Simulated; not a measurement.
# Pt3SiNa, PBE: a self-consistent calculation at fixed positions

Program: an electronic-structure code (development build), plane waves with its own PAW datasets. The cell is a known structure type with other elements put in, at an estimated volume. It was generated, and needn't be a real material.

## Input

Lengths are in Å, energies in eV and positions fractional. Keys for the starting density, mixing and convergence are left out.

```yaml
crystal:
  lattice:
    - [3.981659, 0.0, 0.0]
    - [0.0, 3.981659, 0.0]
    - [0.0, 0.0, 5.0441]
  atoms:
    - { symbol: Pt, position: [0.0, 0.5, 0.5] }
    - { symbol: Pt, position: [0.5, 0.0, 0.5] }
    - { symbol: Si, position: [0.5, 0.5, 0.665] }
    - { symbol: Na, position: [0.0, 0.0, 0.0] }
    - { symbol: Pt, position: [0.5, 0.5, 0.1076] }
kpoints:
  mp_grid: { grid: [5, 5, 4], shift: [0.5, 0.5, 0.5] }
magnetization:
  spin_polarized: false
scf:
  occupations: { method: fermi_dirac }
  lower_state_search: "off"
hamiltonian:
  pseudopotentials: { kind: paw }
  xc: pbe
basis:
  ecutwfc: 420
```

## Result

- Free energy: -39692.0449 eV per cell, -7938.4090 eV per atom (its zero depends on the PAW datasets)
- Energy extrapolated to zero smearing: -39692.0068 eV per cell
- Valence electrons: 67
- k-points at the start of the run: 12
- Spin: not polarised

Electrons near each atom are the smooth valence density's integral over a sphere (radii in Å: Pt 1.40, Si 1.40, Na 1.40). The spheres may overlap, only waves up to 11 Å⁻¹ are summed, and the values aren't ionic charges.

| Atom | Electrons |
|---|---|
| Pt 1 | 17.40 |
| Pt 2 | 17.40 |
| Si 3 | 5.55 |
| Na 4 | 8.45 |
| Pt 5 | 17.15 |

Long-wave Fourier components of the smooth valence density, as its integral over the cell times exp(-iG·r), in electrons:

| h k l | d, Å | Re | Im |
|---|---|---|---|
| 0 0 1 | 5.044 | -11.5 | -7.07 |
| 0 1 0 | 3.982 | -7.92 | 0.00 |
| 1 0 0 | 3.982 | -7.92 | 0.00 |
| 0 1 1 | 3.125 | -1.47 | 5.95 |
| 0 1 -1 | 3.125 | -1.47 | -5.95 |
| 1 0 1 | 3.125 | -1.47 | 5.95 |
| 1 0 -1 | 3.125 | -1.47 | -5.95 |
| 1 1 0 | 2.816 | -2.81 | 0.00 |
| 1 -1 0 | 2.816 | -2.81 | 0.00 |
| 0 0 2 | 2.522 | 25.8 | -9.52 |
| 1 1 1 | 2.458 | 30.0 | -5.04 |
| 1 1 -1 | 2.458 | 30.0 | 5.04 |
| 1 -1 1 | 2.458 | 30.0 | -5.04 |
| 1 -1 -1 | 2.458 | 30.0 | 5.04 |

This state isn't known to be the ground state.
